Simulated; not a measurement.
# UB2, a composed functional: a self-consistent calculation at fixed positions

Program: an electronic-structure code (development build), plane waves with its own PAW datasets. The cell is a known structure type with other elements put in, at an estimated volume. It was generated, and needn't be a real material.

## Input

Lengths are in Å, energies in eV and positions fractional. Keys for the starting density, mixing and convergence are left out.

```yaml
crystal:
  lattice:
    - [0.0, 2.646508, 2.646508]
    - [2.646508, 0.0, 2.646508]
    - [2.646508, 2.646508, 0.0]
  atoms:
    - { symbol: U, position: [0.0, 0.0, 0.0] }
    - { symbol: B, position: [0.25, 0.25, 0.25] }
    - { symbol: B, position: [0.75, 0.75, 0.75] }
kpoints:
  mp_grid: { grid: [6, 6, 6], shift: [0.0, 0.0, 0.0] }
magnetization:
  spin_polarized: false
scf:
  occupations: { method: fermi_dirac }
  lower_state_search: "off"
hamiltonian:
  pseudopotentials: { kind: paw }
  xc:
    exchange: { pbe: { weight: 1.0, kappa: 1.186, mu: 0.206 } }
    correlation: pbe
basis:
  ecutwfc: 420
```

## Result

- Free energy: -14382.4914 eV per cell, -4794.1638 eV per atom (its zero depends on the PAW datasets)
- Energy extrapolated to zero smearing: -14382.4159 eV per cell
- Valence electrons: 20
- k-points at the start of the run: 16
- Spin: not polarised

Electrons near each atom are the smooth valence density's integral over a sphere (radii in Å: U 1.40, B 1.15). The spheres may overlap, only waves up to 11 Å⁻¹ are summed, and the values aren't ionic charges.

| Atom | Electrons |
|---|---|
| U 1 | 11.63 |
| B 2 | 3.14 |
| B 3 | 3.14 |

Long-wave Fourier components of the smooth valence density, as the integral over the cell of the density times exp(-iG·r), in electrons:

| h k l | d, Å | Re | Im |
|---|---|---|---|
| 0 0 1 | 3.056 | 5.58 | 0.00 |
| 0 1 0 | 3.056 | 5.58 | 0.00 |
| 1 0 0 | 3.056 | 5.58 | 0.00 |
| 1 1 1 | 3.056 | 5.58 | 0.00 |
| 0 1 1 | 2.647 | 1.99 | 0.00 |
| 1 0 1 | 2.647 | 1.99 | 0.00 |
| 1 1 0 | 2.647 | 1.99 | 0.00 |
| 1 2 1 | 1.871 | 2.14 | 0.00 |
| 2 1 1 | 1.871 | 2.14 | 0.00 |
| 0 1 -1 | 1.871 | 2.14 | 0.00 |
| 1 0 -1 | 1.871 | 2.14 | 0.00 |
| 1 1 2 | 1.871 | 2.14 | 0.00 |
| 1 -1 0 | 1.871 | 2.14 | 0.00 |
| 1 1 -1 | 1.596 | 0.42 | 0.00 |

This state isn't known to be the ground state.
